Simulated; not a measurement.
# Mo2Zn2O8, a composed functional: a self-consistent calculation at fixed positions

Program: an electronic-structure code (development build), plane waves with its own PAW datasets. The cell matches entry 2240887 of the Crystallography Open Database, at 1.037 times its volume per atom.

## Input

Lengths are in Å, energies in eV and positions fractional. Keys for the starting density, mixing and convergence are left out.

```yaml
crystal:
  lattice:
    - [4.75485, 0.0, 0.0]
    - [0.0, 5.807435, 0.0]
    - [-0.026902, 0.0, 4.955176]
  atoms:
    - { symbol: Mo, position: [0.0, 0.8119, 0.25] }
    - { symbol: Mo, position: [0.0, 0.1881, 0.75] }
    - { symbol: Zn, position: [0.5, 0.69182, 0.75] }
    - { symbol: Zn, position: [0.5, 0.30818, 0.25] }
    - { symbol: O, position: [0.2538, 0.6236, 0.4014] }
    - { symbol: O, position: [0.7462, 0.6236, 0.0986] }
    - { symbol: O, position: [0.7462, 0.3764, 0.5986] }
    - { symbol: O, position: [0.2538, 0.3764, 0.9014] }
    - { symbol: O, position: [0.7835, 0.895, 0.5603] }
    - { symbol: O, position: [0.2165, 0.895, 0.9397] }
    - { symbol: O, position: [0.2165, 0.105, 0.4397] }
    - { symbol: O, position: [0.7835, 0.105, 0.0603] }
kpoints:
  mp_grid: { grid: [4, 3, 4], shift: [0.0, 0.0, 0.5] }
magnetization:
  spin_polarized: false
scf:
  occupations: { method: fermi_dirac }
  lower_state_search: "off"
hamiltonian:
  pseudopotentials: { kind: paw }
  xc:
    exchange: { pbe: { weight: 1.0, kappa: 1.246, mu: 0.1401 } }
    correlation: pbe
basis:
  ecutwfc: 420
```

## Result

- Free energy: -20871.0541 eV per cell, -1739.2545 eV per atom (its zero depends on the PAW datasets)
- Energy extrapolated to zero smearing: -20871.0541 eV per cell
- Valence electrons: 100
- k-points at the start of the run: 16
- Spin: not polarised

Electrons near each atom are the smooth valence density's integral over a sphere (radii in Å: Mo 1.40, Zn 1.40, O 0.95). The spheres may overlap, only waves up to 11 Å⁻¹ are summed, and the values aren't ionic charges.

| Atom | Electrons |
|---|---|
| Mo 1 | 13.76 |
| Mo 2 | 13.76 |
| Zn 3 | 11.34 |
| Zn 4 | 11.34 |
| O 5 | 5.70 |
| O 6 | 5.70 |
| O 7 | 5.70 |
| O 8 | 5.70 |
| O 9 | 5.71 |
| O 10 | 5.71 |
| O 11 | 5.71 |
| O 12 | 5.71 |

Long-wave Fourier components of the smooth valence density, as its integral over the cell times exp(-iG·r), in electrons:

| h k l | d, Å | Re | Im |
|---|---|---|---|
| 0 1 0 | 5.807 | 2.88 | 0.00 |
| 1 0 0 | 4.755 | 4.81 | 0.00 |
| 0 1 1 | 3.769 | 3.05 | 0.00 |
| 0 1 -1 | 3.769 | -3.05 | 0.00 |
| 1 1 0 | 3.679 | 16.8 | 0.00 |
| 1 -1 0 | 3.679 | 16.8 | 0.00 |
| 1 1 -1 | 2.960 | -28.3 | 0.00 |
| 1 -1 -1 | 2.960 | 28.3 | 0.00 |
| 1 1 1 | 2.948 | 27.8 | 0.00 |
| 1 -1 1 | 2.948 | -27.8 | 0.00 |
| 0 2 0 | 2.904 | -18.0 | 0.00 |
| 0 2 1 | 2.505 | 4.12 | 0.00 |
| 0 2 -1 | 2.505 | -4.12 | 0.00 |
| 1 2 0 | 2.478 | 3.34 | 0.00 |

This state isn't known to be the ground state.
